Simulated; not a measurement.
# MoBi2HoO4, a composed functional: a self-consistent calculation at fixed positions

Program: an electronic-structure code (development build), plane waves with its own PAW datasets. The cell is a known structure type with other elements put in, then strained and with its atoms displaced. It was generated, and needn't be a real material.

## Input

Lengths are in Å, energies in eV and positions fractional. Keys for the starting density, mixing and convergence are left out.

```yaml
crystal:
  lattice:
    - [3.601192, 0.003618, 0.004808]
    - [0.003618, 3.670679, -0.018981]
    - [0.011792, -0.046552, 8.998161]
  atoms:
    - { symbol: Mo, position: [0.019461, 0.01435, 0.495046] }
    - { symbol: Bi, position: [0.506362, 0.47271, 0.747865] }
    - { symbol: Bi, position: [0.566217, 0.479921, 0.252162] }
    - { symbol: Ho, position: [0.027717, 0.006846, 0.011768] }
    - { symbol: O, position: [0.502079, 0.03407, 0.864057] }
    - { symbol: O, position: [0.042239, 0.494636, 0.861309] }
    - { symbol: O, position: [0.526312, 0.992959, 0.138629] }
    - { symbol: O, position: [0.984823, 0.532665, 0.132747] }
kpoints:
  mp_grid: { grid: [5, 5, 2], shift: [0.0, 0.5, 0.5] }
magnetization:
  spin_polarized: false
scf:
  occupations: { method: gaussian, width: 0.2871 }
  lower_state_search: standard
hamiltonian:
  pseudopotentials: { kind: paw }
  xc: { exchange: r2scan, correlation: pbesol }
basis:
  ecutwfc: 500
```

## Result

- Free energy: -43440.3594 eV per cell, -5430.0449 eV per atom (its zero depends on the PAW datasets)
- Energy extrapolated to zero smearing: -43440.0662 eV per cell
- Valence electrons: 89
- k-points at the start of the run: 25
- Spin: not polarised

Electrons near each atom are the smooth valence density's integral over a sphere (radii in Å: Mo 1.40, Bi 1.40, Ho 1.40, O 0.95). The spheres may overlap, only waves up to 11 Å⁻¹ are summed, and the values aren't ionic charges.

| Atom | Electrons |
|---|---|
| Mo 1 | 12.24 |
| Bi 2 | 13.24 |
| Bi 3 | 13.29 |
| Ho 4 | 19.52 |
| O 5 | 5.93 |
| O 6 | 5.92 |
| O 7 | 5.95 |
| O 8 | 6.02 |

Long-wave Fourier components of the smooth valence density, as its integral over the cell times exp(-iG·r), in electrons:

| h k l | d, Å | Re | Im |
|---|---|---|---|
| 0 0 1 | 8.998 | 21.5 | -1.77 |
| 0 0 2 | 4.499 | 2.40 | -1.78 |
| 0 1 0 | 3.671 | 5.89 | -4.28 |
| 1 0 0 | 3.601 | 6.11 | 0.44 |
| 0 1 -1 | 3.411 | 4.22 | 1.84 |
| 0 1 1 | 3.386 | 8.44 | -1.38 |
| 1 0 1 | 3.346 | 11.0 | -3.57 |
| 1 0 -1 | 3.340 | 1.38 | 0.54 |
| 0 0 3 | 2.999 | -8.83 | -3.94 |
| 0 1 -2 | 2.859 | 32.7 | 2.54 |
| 0 1 2 | 2.830 | 36.6 | -0.61 |
| 1 0 2 | 2.815 | 35.8 | -7.92 |
| 1 0 -2 | 2.808 | 32.1 | -4.65 |
| 1 1 0 | 2.573 | 14.8 | -2.19 |

This state isn't known to be the ground state.
